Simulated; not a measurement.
# Au2Bi4, PBE: a self-consistent calculation at fixed positions

Program: an electronic-structure code (development build), plane waves with its own PAW datasets. The cell is a known structure type with other elements put in, then strained and with its atoms displaced. It was generated, and needn't be a real material.

## Input

Lengths are in Å, energies in eV and positions fractional. Keys for the starting density, mixing and convergence are left out.

```yaml
crystal:
  lattice:
    - [-0.005448, -0.012771, 5.677935]
    - [3.665705, -3.680516, 2.843714]
    - [3.694056, 3.703418, -2.850777]
  atoms:
    - { symbol: Au, position: [0.265949, 0.965144, 0.996791] }
    - { symbol: Au, position: [0.641571, 0.07891, 0.010298] }
    - { symbol: Bi, position: [0.669546, 0.503342, 0.741937] }
    - { symbol: Bi, position: [0.098525, 0.235509, 0.471716] }
    - { symbol: Bi, position: [0.287972, 0.537377, 0.130233] }
    - { symbol: Bi, position: [0.844213, 0.822728, 0.579755] }
kpoints:
  mp_grid: { grid: [4, 4, 4], shift: [0.5, 0.0, 0.5] }
magnetization:
  spin_polarized: false
scf:
  occupations: { method: fermi_dirac }
  lower_state_search: "off"
hamiltonian:
  pseudopotentials: { kind: paw }
  xc: pbe
basis:
  ecutwfc: 420
```

## Result

- Free energy: -75883.4149 eV per cell, -12647.2358 eV per atom (its zero depends on the PAW datasets)
- Energy extrapolated to zero smearing: -75883.3688 eV per cell
- Valence electrons: 98
- k-points at the start of the run: 32
- Spin: not polarised

Electrons near each atom are the smooth valence density's integral over a sphere (radii in Å: Au 1.40, Bi 1.40). The spheres may overlap, only waves up to 11 Å⁻¹ are summed, and the values aren't ionic charges.

| Atom | Electrons |
|---|---|
| Au 1 | 17.96 |
| Au 2 | 17.95 |
| Bi 3 | 12.81 |
| Bi 4 | 12.78 |
| Bi 5 | 12.87 |
| Bi 6 | 12.85 |

Long-wave Fourier components of the smooth valence density, as its integral over the cell times exp(-iG·r), in electrons:

| h k l | d, Å | Re | Im |
|---|---|---|---|
| 0 0 1 | 5.224 | 17.5 | 6.01 |
| 0 1 0 | 5.192 | 12.8 | -2.31 |
| 1 1 -1 | 4.508 | 0.54 | 7.89 |
| 1 0 -1 | 4.500 | -4.96 | -11.3 |
| 1 1 0 | 4.491 | -1.90 | -0.08 |
| 1 0 0 | 4.488 | -3.96 | -1.63 |
| 0 1 -1 | 3.686 | 19.8 | 1.23 |
| 0 1 1 | 3.680 | 10.1 | -1.58 |
| 1 1 -2 | 2.861 | -25.4 | 4.92 |
| 1 0 -2 | 2.858 | 1.79 | -10.8 |
| 1 0 1 | 2.849 | -33.4 | -9.83 |
| 1 1 1 | 2.849 | 16.5 | 5.38 |
| 1 2 -1 | 2.849 | 26.2 | -4.47 |
| 1 2 0 | 2.843 | -15.1 | 3.71 |

This state isn't known to be the ground state.
